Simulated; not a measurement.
# C6Bi2Ag2, PBE: a self-consistent calculation at fixed positions

Program: an electronic-structure code (development build), plane waves with its own PAW datasets. The cell is a known structure type with other elements put in, at an estimated volume. It was generated, and needn't be a real material.

## Input

Lengths are in Å, energies in eV and positions fractional. Keys for the starting density, mixing and convergence are left out.

```yaml
crystal:
  lattice:
    - [5.662159, 0.0, 0.0]
    - [-2.83108, 4.903574, 0.0]
    - [0.0, -3.269046, 5.392823]
  atoms:
    - { symbol: C, position: [0.5375, 0.479, 0.7815] }
    - { symbol: C, position: [0.3025, 0.84, 0.7815] }
    - { symbol: C, position: [0.9415, 0.244, 0.7815] }
    - { symbol: C, position: [0.4625, 0.521, 0.2185] }
    - { symbol: C, position: [0.6975, 0.16, 0.2185] }
    - { symbol: C, position: [0.0585, 0.756, 0.2185] }
    - { symbol: Bi, position: [0.3404, 0.6808, 0.0212] }
    - { symbol: Bi, position: [0.6596, 0.3192, 0.9788] }
    - { symbol: Ag, position: [0.1312, 0.2624, 0.3936] }
    - { symbol: Ag, position: [0.8688, 0.7376, 0.6064] }
kpoints:
  mp_grid: { grid: [4, 4, 4], shift: [0.0, 0.0, 0.0] }
magnetization:
  spin_polarized: false
scf:
  occupations: { method: fermi_dirac, width: 0.0223 }
  lower_state_search: "off"
hamiltonian:
  pseudopotentials: { kind: paw }
  xc: pbe
basis:
  ecutwfc: 420
```

## Result

- Free energy: -41448.6001 eV per cell, -4144.8600 eV per atom (its zero depends on the PAW datasets)
- Energy extrapolated to zero smearing: -41448.5949 eV per cell
- Valence electrons: 92
- k-points at the start of the run: 14
- Spin: not polarised

Electrons near each atom are the smooth valence density's integral over a sphere (radii in Å: C 1.06, Bi 1.40, Ag 1.40). The spheres may overlap, only waves up to 11 Å⁻¹ are summed, and the values aren't ionic charges.

| Atom | Electrons |
|---|---|
| C 1 | 3.57 |
| C 2 | 3.57 |
| C 3 | 3.57 |
| C 4 | 3.57 |
| C 5 | 3.57 |
| C 6 | 3.57 |
| Bi 7 | 13.63 |
| Bi 8 | 13.63 |
| Ag 9 | 17.90 |
| Ag 10 | 17.90 |

Long-wave Fourier components of the smooth valence density, as its integral over the cell times exp(-iG·r), in electrons:

| h k l | d, Å | Re | Im |
|---|---|---|---|
| 0 0 1 | 5.393 | 1.55 | 0.00 |
| 0 1 -1 | 4.693 | 7.25 | 0.00 |
| 1 -1 0 | 4.693 | 7.25 | 0.00 |
| 1 0 0 | 4.693 | 7.25 | 0.00 |
| 0 1 0 | 4.193 | -13.5 | 0.00 |
| 1 0 -1 | 4.193 | -13.5 | 0.00 |
| 1 -1 1 | 4.193 | -13.5 | 0.00 |
| 0 1 -2 | 3.120 | -34.6 | 0.00 |
| 1 0 1 | 3.120 | -34.6 | 0.00 |
| 1 -1 -1 | 3.120 | -34.6 | 0.00 |
| 1 1 -1 | 2.831 | 32.8 | 0.00 |
| 1 -2 1 | 2.831 | 32.8 | 0.00 |
| 2 -1 0 | 2.831 | 32.8 | 0.00 |
| 0 1 1 | 2.701 | -16.3 | 0.00 |

This state isn't known to be the ground state.
